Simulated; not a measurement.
# Li4Te2O6, r2SCAN: a self-consistent calculation at fixed positions

Program: an electronic-structure code (development build), plane waves with its own PAW datasets. The cell is strained, with displaced atoms. It was generated, and needn't be a real material.

## Input

Lengths are in Å, energies in eV and positions fractional. Keys for the starting density, mixing and convergence are left out.

```yaml
crystal:
  lattice:
    - [5.114091, 0.027513, 0.030312]
    - [2.531055, -4.739741, 0.039995]
    - [1.247246, 0.078118, -13.908016]
  atoms:
    - { symbol: Li, position: [0.950284, 0.670246, 0.050476] }
    - { symbol: Li, position: [0.357005, 0.63838, 0.936928] }
    - { symbol: Li, position: [0.044732, 0.302408, 0.929365] }
    - { symbol: Li, position: [0.675884, 0.343932, 0.058366] }
    - { symbol: Te, position: [0.228653, 0.025962, 0.167002] }
    - { symbol: Te, position: [0.765212, 0.002018, 0.839272] }
    - { symbol: O, position: [0.288275, 0.725948, 0.080026] }
    - { symbol: O, position: [0.979839, 0.679714, 0.906639] }
    - { symbol: O, position: [0.680834, 0.309654, 0.914488] }
    - { symbol: O, position: [0.049401, 0.275167, 0.069921] }
    - { symbol: O, position: [0.656484, 0.974427, 0.140745] }
    - { symbol: O, position: [0.329558, 0.012341, 0.867296] }
kpoints:
  mp_grid: { grid: [4, 4, 2], shift: [0.0, 0.5, 0.5] }
magnetization:
  spin_polarized: false
scf:
  occupations: { method: cold, width: 0.2061 }
  lower_state_search: "off"
hamiltonian:
  pseudopotentials: { kind: paw }
  xc: r2scan
basis:
  ecutwfc: 500
```

## Result

- Free energy: -18224.6329 eV per cell, -1518.7194 eV per atom (its zero depends on the PAW datasets)
- Energy extrapolated to zero smearing: -18224.6329 eV per cell
- Valence electrons: 80
- k-points at the start of the run: 16
- Spin: not polarised

Electrons near each atom are the smooth valence density's integral over a sphere (radii in Å: Li 1.40, Te 1.40, O 0.95). The spheres may overlap, only waves up to 11 Å⁻¹ are summed, and the values aren't ionic charges.

| Atom | Electrons |
|---|---|
| Li 1 | 3.53 |
| Li 2 | 3.80 |
| Li 3 | 4.37 |
| Li 4 | 3.54 |
| Te 5 | 14.42 |
| Te 6 | 14.53 |
| O 7 | 5.71 |
| O 8 | 5.80 |
| O 9 | 5.83 |
| O 10 | 5.82 |
| O 11 | 5.57 |
| O 12 | 5.58 |

Long-wave Fourier components of the smooth valence density, as the integral over the cell of the density times exp(-iG·r), in electrons:

| h k l | d, Å | Re | Im |
|---|---|---|---|
| 0 0 1 | 13.915 | 55.2 | 0.86 |
| 0 0 2 | 6.957 | 4.48 | 2.25 |
| 0 1 0 | 4.753 | 24.7 | -2.13 |
| 0 0 3 | 4.638 | -29.3 | 2.60 |
| 0 1 -1 | 4.512 | 10.1 | 0.48 |
| 1 0 0 | 4.510 | 5.96 | -1.28 |
| 0 1 1 | 4.484 | 9.74 | -3.22 |
| 1 1 0 | 4.473 | 1.20 | -1.63 |
| 1 0 1 | 4.393 | -11.7 | -0.69 |
| 1 1 1 | 4.346 | -15.0 | 0.30 |
| 1 0 -1 | 4.195 | 22.1 | -1.23 |
| 1 1 -1 | 4.176 | 19.2 | -2.92 |
| 0 1 -2 | 3.944 | -18.3 | 1.76 |
| 1 0 2 | 3.928 | -13.2 | -0.41 |

This state isn't known to be the ground state.
